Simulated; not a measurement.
# In3Tb3Au3, PBE: a self-consistent calculation at fixed positions

Program: an electronic-structure code (development build), plane waves with its own PAW datasets. The cell is disordered. It was generated, and needn't be a real material.

## Input

Lengths are in Å, energies in eV and positions fractional. Keys for the starting density, mixing and convergence are left out.

```yaml
crystal:
  lattice:
    - [5.566362, 0.002445, 1.402011]
    - [0.354864, 6.082711, 0.362067]
    - [0.258714, -0.319088, 6.776272]
  atoms:
    - { symbol: In, position: [0.866851, 0.452753, 0.724672] }
    - { symbol: In, position: [0.385283, 0.214726, 0.101467] }
    - { symbol: In, position: [0.383057, 0.59591, 0.803961] }
    - { symbol: Tb, position: [0.256882, 0.671745, 0.392256] }
    - { symbol: Tb, position: [0.845882, 0.685288, 0.124415] }
    - { symbol: Tb, position: [0.356054, 0.16228, 0.5607] }
    - { symbol: Au, position: [0.985597, 0.140715, 0.975459] }
    - { symbol: Au, position: [0.687059, 0.951077, 0.797885] }
    - { symbol: Au, position: [0.886275, 0.246551, 0.370985] }
kpoints:
  mp_grid: { grid: [4, 3, 3], shift: [0.5, 0.0, 0.5] }
magnetization:
  spin_polarized: false
scf:
  occupations: { method: fermi_dirac }
  lower_state_search: "off"
hamiltonian:
  pseudopotentials: { kind: paw }
  xc: pbe
basis:
  ecutwfc: 420
```

## Result

- Free energy: -86059.8384 eV per cell, -9562.2043 eV per atom (its zero depends on the PAW datasets)
- Energy extrapolated to zero smearing: -86058.5766 eV per cell
- Valence electrons: 153
- k-points at the start of the run: 18
- Spin: not polarised

Electrons near each atom are the smooth valence density's integral over a sphere (radii in Å: In 1.40, Tb 1.40, Au 1.40). The spheres may overlap, only waves up to 11 Å⁻¹ are summed, and the values aren't ionic charges.

| Atom | Electrons |
|---|---|
| In 1 | 11.65 |
| In 2 | 11.51 |
| In 3 | 11.55 |
| Tb 4 | 16.91 |
| Tb 5 | 16.87 |
| Tb 6 | 16.91 |
| Au 7 | 17.98 |
| Au 8 | 17.86 |
| Au 9 | 17.87 |

Long-wave Fourier components of the smooth valence density, as the integral over the cell of the density times exp(-iG·r), in electrons:

| h k l | d, Å | Re | Im |
|---|---|---|---|
| 0 0 1 | 6.516 | 4.57 | 5.77 |
| 0 1 0 | 6.088 | 3.92 | -17.0 |
| 1 0 0 | 5.496 | 11.9 | 5.54 |
| 1 0 1 | 4.939 | 3.17 | 4.67 |
| 0 1 -1 | 4.461 | 7.79 | -1.99 |
| 0 1 1 | 4.436 | 8.69 | 13.9 |
| 1 1 0 | 4.229 | -7.03 | -1.26 |
| 1 1 1 | 3.950 | -9.39 | -6.05 |
| 1 -1 0 | 3.945 | -3.46 | 15.4 |
| 1 -1 1 | 3.730 | 13.8 | 5.76 |
| 1 0 -1 | 3.718 | 16.7 | 33.9 |
| 0 0 2 | 3.258 | 1.06 | 9.41 |
| 1 1 -1 | 3.247 | -6.56 | 9.30 |
| 1 0 2 | 3.227 | 8.13 | -12.7 |

This state isn't known to be the ground state. Spin polarisation was switched off, and a magnetic state may lie much lower.
